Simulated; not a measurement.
# HPb2, r2SCAN: a self-consistent calculation at fixed positions

Program: an electronic-structure code (development build), plane waves with its own PAW datasets. The cell is a known structure type with other elements put in, then strained and with its atoms displaced. It was generated, and needn't be a real material.

## Input

Lengths are in Å, energies in eV and positions fractional. Keys for the starting density, mixing and convergence are left out.

```yaml
crystal:
  lattice:
    - [-0.101325, 3.16415, 3.140646]
    - [3.131476, 0.086119, 2.953201]
    - [3.378638, 3.223867, -0.161043]
  atoms:
    - { symbol: H, position: [0.003855, 0.996873, 0.014514] }
    - { symbol: Pb, position: [0.24474, 0.251285, 0.261849] }
    - { symbol: Pb, position: [0.743753, 0.762407, 0.754822] }
kpoints:
  mp_grid: { grid: [5, 5, 5], shift: [0.5, 0.0, 0.5] }
magnetization:
  spin_polarized: false
scf:
  occupations: { method: gaussian, width: 0.3 }
  lower_state_search: "off"
hamiltonian:
  pseudopotentials: { kind: paw }
  xc: r2scan
basis:
  ecutwfc: 500
```

## Result

- Free energy: -23856.0917 eV per cell, -7952.0306 eV per atom (its zero depends on the PAW datasets)
- Energy extrapolated to zero smearing: -23856.0577 eV per cell
- Valence electrons: 29
- k-points at the start of the run: 63
- Spin: not polarised

Electrons near each atom are the smooth valence density's integral over a sphere (radii in Å: H 0.66, Pb 1.40). The spheres may overlap, only waves up to 11 Å⁻¹ are summed, and the values aren't ionic charges.

| Atom | Electrons |
|---|---|
| H 1 | 0.54 |
| Pb 2 | 12.01 |
| Pb 3 | 12.01 |

Long-wave Fourier components of the smooth valence density, as its integral over the cell times exp(-iG·r), in electrons:

| h k l | d, Å | Re | Im |
|---|---|---|---|
| 0 0 1 | 3.857 | 0.41 | -0.05 |
| 1 0 0 | 3.768 | 0.76 | -0.02 |
| 1 1 1 | 3.613 | 0.62 | -0.06 |
| 0 1 0 | 3.487 | 1.39 | -0.02 |
| 0 1 1 | 3.288 | -15.5 | 1.51 |
| 1 0 1 | 3.148 | -14.9 | 0.17 |
| 1 1 0 | 3.114 | -14.8 | 0.10 |
| 1 0 -1 | 2.394 | 11.8 | 1.04 |
| 1 1 2 | 2.328 | 11.3 | -1.31 |
| 2 1 1 | 2.227 | 10.6 | -0.30 |
| 1 -1 0 | 2.224 | 10.6 | 0.78 |
| 0 1 -1 | 2.201 | 10.4 | 0.15 |
| 1 2 1 | 2.148 | 10.1 | -1.02 |
| 0 1 2 | 2.053 | 0.51 | -0.09 |

This state isn't known to be the ground state.
